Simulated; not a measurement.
# Zn2F4AsLa, LDA: a self-consistent calculation at fixed positions

Program: an electronic-structure code (development build), plane waves with its own PAW datasets. The cell is a stack of two films. It was generated, and needn't be a real material.

## Input

Lengths are in Å, energies in eV and positions fractional. Keys for the starting density, mixing and convergence are left out.

```yaml
crystal:
  lattice:
    - [4.187261, 0.00251, -0.001359]
    - [-0.002037, -3.397173, 0.00016]
    - [-0.00269, -0.000389, 8.289731]
  atoms:
    - { symbol: Zn, position: [0.741394, 0.24372, 0.151423] }
    - { symbol: Zn, position: [0.257624, 0.758196, 0.452559] }
    - { symbol: F, position: [0.055511, 0.14401, 0.343057] }
    - { symbol: F, position: [0.966437, 0.601074, 0.014325] }
    - { symbol: F, position: [0.43667, 0.238783, 0.578816] }
    - { symbol: F, position: [0.562931, 0.652968, 0.265597] }
    - { symbol: As, position: [0.363726, 0.029743, 0.880153] }
    - { symbol: La, position: [0.894248, 0.496166, 0.730206] }
kpoints:
  mp_grid: { grid: [4, 5, 2], shift: [0.0, 0.5, 0.0] }
magnetization:
  spin_polarized: false
scf:
  occupations: { method: fermi_dirac, width: 0.0834 }
  lower_state_search: "off"
hamiltonian:
  pseudopotentials: { kind: paw }
  xc: lda
basis:
  ecutwfc: 420
```

## Result

- Free energy: -20519.2142 eV per cell, -2564.9018 eV per atom (its zero depends on the PAW datasets)
- Energy extrapolated to zero smearing: -20519.1862 eV per cell
- Valence electrons: 78
- k-points at the start of the run: 22
- Spin: not polarised

Electrons near each atom are the smooth valence density's integral over a sphere (radii in Å: Zn 1.40, F 0.96, As 1.40, La 1.40). The spheres may overlap, only waves up to 11 Å⁻¹ are summed, and the values aren't ionic charges.

| Atom | Electrons |
|---|---|
| Zn 1 | 11.58 |
| Zn 2 | 11.70 |
| F 3 | 6.71 |
| F 4 | 6.70 |
| F 5 | 6.69 |
| F 6 | 6.71 |
| As 7 | 14.05 |
| La 8 | 8.39 |

Long-wave Fourier components of the smooth valence density, as its integral over the cell times exp(-iG·r), in electrons:

| h k l | d, Å | Re | Im |
|---|---|---|---|
| 0 0 1 | 8.290 | 1.38 | -3.30 |
| 1 0 0 | 4.187 | -3.51 | -6.12 |
| 0 0 2 | 4.145 | 0.53 | 7.37 |
| 1 0 -1 | 3.739 | -7.02 | 14.3 |
| 1 0 1 | 3.736 | 11.3 | 9.18 |
| 0 1 0 | 3.397 | 2.68 | -4.25 |
| 0 1 1 | 3.144 | 2.18 | -1.30 |
| 0 1 -1 | 3.143 | 0.63 | -7.71 |
| 1 0 -2 | 2.947 | -18.4 | -13.6 |
| 1 0 2 | 2.945 | 22.0 | -13.8 |
| 0 0 3 | 2.763 | -6.39 | 3.21 |
| 1 -1 0 | 2.640 | -16.0 | -13.1 |
| 1 1 0 | 2.637 | 1.73 | -10.8 |
| 0 1 2 | 2.627 | -9.13 | 19.0 |

This state isn't known to be the ground state.
